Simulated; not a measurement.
# Ni2Cl2O2, r2SCAN +U with spin-orbit coupling: a self-consistent calculation at fixed positions

Program: an electronic-structure code (development build), plane waves with its own PAW datasets. The cell is a known structure type with other elements put in, at an estimated volume. It was generated, and needn't be a real material.

## Input

Lengths are in Å, energies in eV and positions fractional. Keys for the starting density, mixing and convergence are left out.

```yaml
crystal:
  lattice:
    - [3.735997, 0.0, 0.0]
    - [0.0, 3.331839, 0.0]
    - [0.0, 0.0, 7.915581]
  atoms:
    - { symbol: Ni, position: [0.0, 0.5, 0.122], spin: 2, spin_axis: [0.8889, 0.20788, 0.40821] }
    - { symbol: Ni, position: [0.5, 0.0, 0.878], spin: 2, spin_axis: [0.8889, 0.20788, 0.40821] }
    - { symbol: Cl, position: [0.0, 0.0, 0.32] }
    - { symbol: Cl, position: [0.5, 0.5, 0.68] }
    - { symbol: O, position: [0.0, 0.0, 0.935] }
    - { symbol: O, position: [0.5, 0.5, 0.065] }
kpoints:
  mp_grid: { grid: [5, 5, 3], shift: [0.5, 0.5, 0.5] }
magnetization:
  noncollinear: true
  spin_orbit: true
scf:
  occupations: { method: fermi_dirac }
hamiltonian:
  pseudopotentials: { kind: paw_fr }
  xc: r2scan
  hubbard:
    projectors: all-electron-ortho-atomic
    sites: [{ species: Ni, l: d, u_eff: 3.95 }]
basis:
  ecutwfc: 500
```

## Result

- Free energy: -14988.2388 eV per cell, -2498.0398 eV per atom (its zero depends on the PAW datasets)
- Energy extrapolated to zero smearing: -14988.1808 eV per cell
- Valence electrons: 62
- k-points at the start of the run: 38
- Spin: spinor wavefunctions
- Total spin moment of the cell: about (1.8, 0.4, 0.8) μB

Electrons near each atom are the smooth valence density's integral over a sphere (radii in Å: Ni 1.38, Cl 1.28, O 0.95). The spheres may overlap, only waves up to 11 Å⁻¹ are summed, and the values aren't ionic charges. The spin moments are the program's own, under a smooth weight round each atom that overlaps its neighbours', so an atom can show some of a neighbour's spin and they needn't add up to the total.

| Atom | Electrons | Spin moment (x, y, z), μB |
|---|---|---|
| Ni 1 | 17.72 | 1.23, 0.29, 0.56 |
| Ni 2 | 17.72 | 1.23, 0.29, 0.56 |
| Cl 3 | 6.22 | -0.04, -0.01, -0.02 |
| Cl 4 | 6.22 | -0.04, -0.01, -0.02 |
| O 5 | 5.60 | -0.20, -0.05, -0.09 |
| O 6 | 5.60 | -0.20, -0.05, -0.09 |

Eigenvalues of the Hubbard occupation matrices (spin and orbital together):

- Ni 1 3d: 0.17 0.19 0.89 0.96 0.98 0.99 0.99 0.99 1.00 1.00
- Ni 2 3d: 0.17 0.19 0.89 0.96 0.98 0.99 0.99 0.99 1.00 1.00

Long-wave Fourier components of the smooth valence density, as its integral over the cell times exp(-iG·r), in electrons:

| h k l | d, Å | Re | Im |
|---|---|---|---|
| 0 0 1 | 7.916 | 29.7 | 0.00 |
| 0 0 2 | 3.958 | 1.96 | 0.00 |
| 1 0 1 | 3.379 | 0.00 | -23.0 |
| 1 0 -1 | 3.379 | 0.00 | 23.0 |
| 0 1 1 | 3.071 | 0.00 | 15.7 |
| 0 1 -1 | 3.071 | 0.00 | -15.7 |
| 1 0 2 | 2.717 | 0.00 | -15.0 |
| 1 0 -2 | 2.717 | 0.00 | 15.0 |
| 0 0 3 | 2.639 | -8.57 | 0.00 |
| 0 1 2 | 2.549 | 0.00 | 34.4 |
| 0 1 -2 | 2.549 | 0.00 | -34.4 |
| 1 1 0 | 2.487 | -11.6 | 0.00 |
| 1 -1 0 | 2.487 | -11.6 | 0.00 |
| 1 1 1 | 2.372 | -12.2 | 0.00 |

This state isn't known to be the ground state.
